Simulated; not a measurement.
# Mo2Pd4P6, r2SCAN: a self-consistent calculation at fixed positions

Program: an electronic-structure code (development build), plane waves with its own PAW datasets. The cell is a known structure type with other elements put in, then strained and with its atoms displaced. It was generated, and needn't be a real material.

## Input

Lengths are in Å, energies in eV and positions fractional. Keys for the starting density, mixing and convergence are left out.

```yaml
crystal:
  lattice:
    - [3.63688, -0.006269, 0.022345]
    - [-0.016466, 9.003045, 0.06798]
    - [0.03516, 0.040727, 5.605305]
  atoms:
    - { symbol: Mo, position: [0.029643, 0.626008, 0.990383] }
    - { symbol: Mo, position: [0.977415, 0.384894, 0.489414] }
    - { symbol: Pd, position: [0.47175, 0.016653, 0.996252] }
    - { symbol: Pd, position: [0.485697, 0.954779, 0.518794] }
    - { symbol: Pd, position: [0.005704, 0.281261, 0.004458] }
    - { symbol: Pd, position: [0.990758, 0.706687, 0.528231] }
    - { symbol: P, position: [0.533575, 0.226482, 0.675362] }
    - { symbol: P, position: [0.496477, 0.792746, 0.169131] }
    - { symbol: P, position: [0.477435, 0.440063, 0.163218] }
    - { symbol: P, position: [0.511122, 0.564752, 0.650001] }
    - { symbol: P, position: [0.021953, 0.12004, 0.352208] }
    - { symbol: P, position: [0.997599, 0.867966, 0.850027] }
kpoints:
  mp_grid: { grid: [5, 2, 3], shift: [0.0, 0.5, 0.0] }
magnetization:
  spin_polarized: false
scf:
  occupations: { method: fermi_dirac }
  lower_state_search: "off"
hamiltonian:
  pseudopotentials: { kind: paw }
  xc: r2scan
basis:
  ecutwfc: 500
```

## Result

- Free energy: -42435.8188 eV per cell, -3536.3182 eV per atom (its zero depends on the PAW datasets)
- Energy extrapolated to zero smearing: -42435.6945 eV per cell
- Valence electrons: 130
- k-points at the start of the run: 15
- Spin: not polarised

Electrons near each atom are the smooth valence density's integral over a sphere (radii in Å: Mo 1.40, Pd 1.40, P 1.39). The spheres may overlap, only waves up to 11 Å⁻¹ are summed, and the values aren't ionic charges.

| Atom | Electrons |
|---|---|
| Mo 1 | 12.79 |
| Mo 2 | 12.76 |
| Pd 3 | 17.63 |
| Pd 4 | 17.47 |
| Pd 5 | 17.48 |
| Pd 6 | 17.70 |
| P 7 | 4.67 |
| P 8 | 4.88 |
| P 9 | 4.71 |
| P 10 | 4.91 |
| P 11 | 4.61 |
| P 12 | 5.04 |

Long-wave Fourier components of the smooth valence density, as its integral over the cell times exp(-iG·r), in electrons:

| h k l | d, Å | Re | Im |
|---|---|---|---|
| 0 1 0 | 9.002 | 6.44 | 3.59 |
| 0 0 1 | 5.604 | 0.17 | 4.42 |
| 0 1 1 | 4.790 | -2.15 | -14.1 |
| 0 1 -1 | 4.726 | 6.92 | -16.5 |
| 0 2 0 | 4.501 | 0.42 | 3.36 |
| 1 0 0 | 3.637 | 13.5 | -3.68 |
| 0 2 1 | 3.535 | 1.59 | -11.1 |
| 0 2 -1 | 3.484 | -3.04 | -9.43 |
| 1 -1 0 | 3.376 | -37.5 | -1.18 |
| 1 1 0 | 3.368 | -35.4 | -5.24 |
| 1 0 1 | 3.068 | -0.45 | -4.87 |
| 1 0 -1 | 3.034 | 0.99 | -5.19 |
| 0 3 0 | 3.001 | 38.0 | 6.04 |
| 1 1 1 | 2.909 | -5.40 | -7.14 |

This state isn't known to be the ground state.
